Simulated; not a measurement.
# H, r2SCAN: a self-consistent calculation at fixed positions

Program: an electronic-structure code (development build), plane waves with its own PAW datasets. The system is an isolated atom, molecule or cluster in a periodic box.

## Input

Lengths are in Å, energies in eV and positions fractional. Keys for the starting density, mixing and convergence are left out.

```yaml
crystal:
  lattice:
    - [10.508828, 0.0, 0.0]
    - [0.0, 10.018754, 0.0]
    - [0.0, 0.0, 9.350985]
  atoms:
    - { symbol: H, position: [0.290175, 0.803751, 0.368769] }
kpoints:
  mp_grid: { grid: [1, 1, 1], shift: [0.0, 0.0, 0.0] }
magnetization:
  spin_polarized: false
scf:
  occupations: { method: fermi_dirac }
  lower_state_search: "off"
hamiltonian:
  pseudopotentials: { kind: paw }
  xc: r2scan
basis:
  ecutwfc: 500
```

## Result

- Free energy: -12.4613 eV per cell, -12.4613 eV per atom (its zero depends on the PAW datasets)
- Energy extrapolated to zero smearing: -12.3920 eV per cell
- Valence electrons: 1
- k-points at the start of the run: 1
- Spin: not polarised

Electrons near each atom are the smooth valence density's integral over a sphere (radii in Å: H 0.66). The spheres may overlap, only waves up to 11 Å⁻¹ are summed, and the values aren't ionic charges.

| Atom | Electrons |
|---|---|
| H 1 | 0.41 |

Long-wave Fourier components of the smooth valence density, as its integral over the cell times exp(-iG·r), in electrons:

| h k l | d, Å | Re | Im |
|---|---|---|---|
| 1 0 0 | 10.509 | -0.23 | -0.91 |
| 0 1 0 | 10.019 | 0.31 | 0.88 |
| 0 0 1 | 9.351 | -0.63 | -0.68 |
| 1 1 0 | 7.251 | 0.73 | -0.49 |
| 1 -1 0 | 7.251 | -0.88 | -0.08 |
| 1 0 1 | 6.986 | -0.47 | 0.74 |
| 1 0 -1 | 6.986 | 0.77 | 0.42 |
| 0 1 1 | 6.836 | 0.41 | -0.77 |
| 0 1 -1 | 6.836 | -0.80 | -0.35 |
| 1 1 1 | 5.730 | -0.80 | -0.19 |
| 1 1 -1 | 5.730 | -0.13 | 0.81 |
| 1 -1 1 | 5.730 | 0.51 | 0.65 |
| 1 -1 -1 | 5.730 | 0.61 | -0.56 |
| 2 0 0 | 5.254 | -0.70 | 0.39 |

This state isn't known to be the ground state.
